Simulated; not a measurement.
# Bi4Rb2F12As2O8, LDA: a self-consistent calculation at fixed positions

Program: an electronic-structure code (development build), plane waves with its own PAW datasets. The cell is a stack of two films. It was generated, and needn't be a real material.

## Input

Lengths are in Å, energies in eV and positions fractional. Keys for the starting density, mixing and convergence are left out.

```yaml
crystal:
  lattice:
    - [5.198958, 0.022235, -0.02488]
    - [-0.316132, -5.126035, -0.03234]
    - [-0.082288, 0.11197, 17.068266]
  atoms:
    - { symbol: Bi, position: [0.580166, 0.097205, 0.259246] }
    - { symbol: Bi, position: [0.461134, 0.972033, 0.561541] }
    - { symbol: Rb, position: [0.14612, 0.653087, 0.104701] }
    - { symbol: Rb, position: [0.019021, 0.534265, 0.408156] }
    - { symbol: F, position: [0.320379, 0.226266, 0.188642] }
    - { symbol: F, position: [0.212185, 0.098781, 0.498189] }
    - { symbol: F, position: [0.720383, 0.922162, 0.173593] }
    - { symbol: F, position: [0.590538, 0.789819, 0.474554] }
    - { symbol: F, position: [0.362745, 0.794493, 0.288734] }
    - { symbol: F, position: [0.231567, 0.668599, 0.59334] }
    - { symbol: F, position: [0.96421, 0.092531, 0.019985] }
    - { symbol: F, position: [0.840329, 0.964038, 0.320008] }
    - { symbol: F, position: [0.571307, 0.395877, 0.039962] }
    - { symbol: F, position: [0.448532, 0.266733, 0.343516] }
    - { symbol: F, position: [0.810422, 0.392822, 0.226139] }
    - { symbol: F, position: [0.678858, 0.271168, 0.531] }
    - { symbol: Bi, position: [0.433237, 0.179609, 0.948238] }
    - { symbol: Bi, position: [0.431856, 0.679191, 0.779094] }
    - { symbol: As, position: [0.921083, 0.676017, 0.950065] }
    - { symbol: As, position: [0.931707, 0.175607, 0.777681] }
    - { symbol: O, position: [0.146046, 0.833313, 0.893773] }
    - { symbol: O, position: [0.775303, 0.395861, 0.726648] }
    - { symbol: O, position: [0.720585, 0.520203, 0.895703] }
    - { symbol: O, position: [0.08134, 0.961433, 0.726072] }
    - { symbol: O, position: [0.717718, 0.028995, 0.835852] }
    - { symbol: O, position: [0.584022, 0.965898, 0.664577] }
    - { symbol: O, position: [0.1518, 0.328634, 0.834072] }
    - { symbol: O, position: [0.272069, 0.387326, 0.66476] }
kpoints:
  mp_grid: { grid: [4, 4, 1], shift: [0.0, 0.0, 0.0] }
magnetization:
  spin_polarized: false
scf:
  occupations: { method: fermi_dirac }
  lower_state_search: "off"
hamiltonian:
  pseudopotentials: { kind: paw }
  xc: lda
basis:
  ecutwfc: 420
```

## Result

- Free energy: -78183.2497 eV per cell, -2792.2589 eV per atom (its zero depends on the PAW datasets)
- Energy extrapolated to zero smearing: -78183.1388 eV per cell
- Valence electrons: 240
- k-points at the start of the run: 10
- Spin: not polarised

Electrons near each atom are the smooth valence density's integral over a sphere (radii in Å: Bi 1.40, Rb 1.40, F 0.96, As 1.40, O 0.95). The spheres may overlap, only waves up to 11 Å⁻¹ are summed, and the values aren't ionic charges.

| Atom | Electrons |
|---|---|
| Bi 1 | 14.20 |
| Bi 2 | 13.95 |
| Rb 3 | 7.46 |
| Rb 4 | 7.42 |
| F 5 | 6.70 |
| F 6 | 6.77 |
| F 7 | 6.74 |
| F 8 | 6.74 |
| F 9 | 6.72 |
| F 10 | 6.65 |
| F 11 | 6.59 |
| F 12 | 6.76 |
| F 13 | 6.70 |
| F 14 | 6.77 |
| F 15 | 6.70 |
| F 16 | 6.71 |
| Bi 17 | 12.61 |
| Bi 18 | 12.43 |
| As 19 | 15.78 |
| As 20 | 17.35 |
| O 21 | 5.73 |
| O 22 | 5.64 |
| O 23 | 5.88 |
| O 24 | 5.69 |
| O 25 | 5.79 |
| O 26 | 5.60 |
| O 27 | 5.79 |
| O 28 | 5.20 |

Long-wave Fourier components of the smooth valence density, as its integral over the cell times exp(-iG·r), in electrons:

| h k l | d, Å | Re | Im |
|---|---|---|---|
| 0 0 1 | 17.067 | 11.4 | 21.7 |
| 0 0 2 | 8.533 | -15.2 | 16.2 |
| 0 0 3 | 5.689 | -6.23 | 23.8 |
| 1 0 0 | 5.188 | -18.0 | 6.67 |
| 0 1 0 | 5.124 | 24.6 | -14.5 |
| 1 0 -1 | 4.978 | 13.8 | -3.10 |
| 1 0 1 | 4.949 | 30.8 | 24.2 |
| 0 1 -1 | 4.926 | -9.64 | 2.36 |
| 0 1 1 | 4.890 | -18.1 | -8.30 |
| 1 0 -2 | 4.453 | 11.3 | -21.4 |
| 0 1 -2 | 4.419 | -7.62 | 16.3 |
| 1 0 2 | 4.412 | -9.05 | 4.07 |
| 0 1 2 | 4.368 | -9.01 | 8.63 |
| 0 0 4 | 4.267 | 33.7 | -6.87 |

This state isn't known to be the ground state.
